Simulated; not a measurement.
# MgB2, r2SCAN: a self-consistent calculation at fixed positions

Program: an electronic-structure code (development build), plane waves with its own PAW datasets. The cell is a known structure type with other elements put in, at an estimated volume, with no exact symmetry. It was generated, and needn't be a real material.

## Input

Lengths are in Å, energies in eV and positions fractional. Keys for the starting density, mixing and convergence are left out.

```yaml
crystal:
  lattice:
    - [3.16269119, -0.08775645, 0.00122998]
    - [-1.65734476, 2.80945923, 0.03666169]
    - [0.00140484, 0.04915436, 3.48752263]
  atoms:
    - { symbol: Mg, position: [0.972739, 0.013536, 0.992277] }
    - { symbol: B, position: [0.334581, 0.665362, 0.4937] }
    - { symbol: B, position: [0.664834, 0.34545, 0.500526] }
kpoints:
  mp_grid: { grid: [7, 6, 5], shift: [0.0, 0.5, 0.0] }
magnetization:
  spin_polarized: false
scf:
  occupations: { method: gaussian, width: 0.0728 }
  lower_state_search: "off"
hamiltonian:
  pseudopotentials: { kind: paw }
  xc: r2scan
basis:
  ecutwfc: 500
```

## Result

- Free energy: -2239.8956 eV per cell, -746.6319 eV per atom (its zero depends on the PAW datasets)
- Energy extrapolated to zero smearing: -2239.8947 eV per cell
- Valence electrons: 16
- k-points at the start of the run: 105
- Spin: not polarised

Electrons near each atom are the smooth valence density's integral over a sphere (radii in Å: Mg 1.40, B 1.15). The spheres may overlap, only waves up to 11 Å⁻¹ are summed, and the values aren't ionic charges.

| Atom | Electrons |
|---|---|
| Mg 1 | 9.23 |
| B 2 | 3.06 |
| B 3 | 3.04 |

Long-wave Fourier components of the smooth valence density, as its integral over the cell times exp(-iG·r), in electrons:

| h k l | d, Å | Re | Im |
|---|---|---|---|
| 0 0 1 | 3.486 | 4.05 | 0.31 |
| 1 -1 0 | 2.810 | 5.51 | 1.72 |
| 0 1 0 | 2.762 | 5.46 | -0.54 |
| 1 0 0 | 2.679 | 5.45 | 1.16 |
| 1 -1 -1 | 2.201 | 6.56 | 1.26 |
| 0 1 1 | 2.195 | 6.86 | -0.24 |
| 1 -1 1 | 2.175 | 6.39 | 1.84 |
| 1 0 1 | 2.140 | 6.46 | 1.32 |
| 0 1 -1 | 2.136 | 6.59 | -0.83 |
| 1 0 -1 | 2.109 | 6.51 | 0.71 |
| 0 0 2 | 1.743 | 5.72 | 0.52 |
| 1 -2 0 | 1.630 | 4.79 | 1.67 |
| 2 -1 0 | 1.579 | 4.40 | 2.00 |
| 1 1 0 | 1.554 | 4.79 | 0.41 |

This state isn't known to be the ground state.
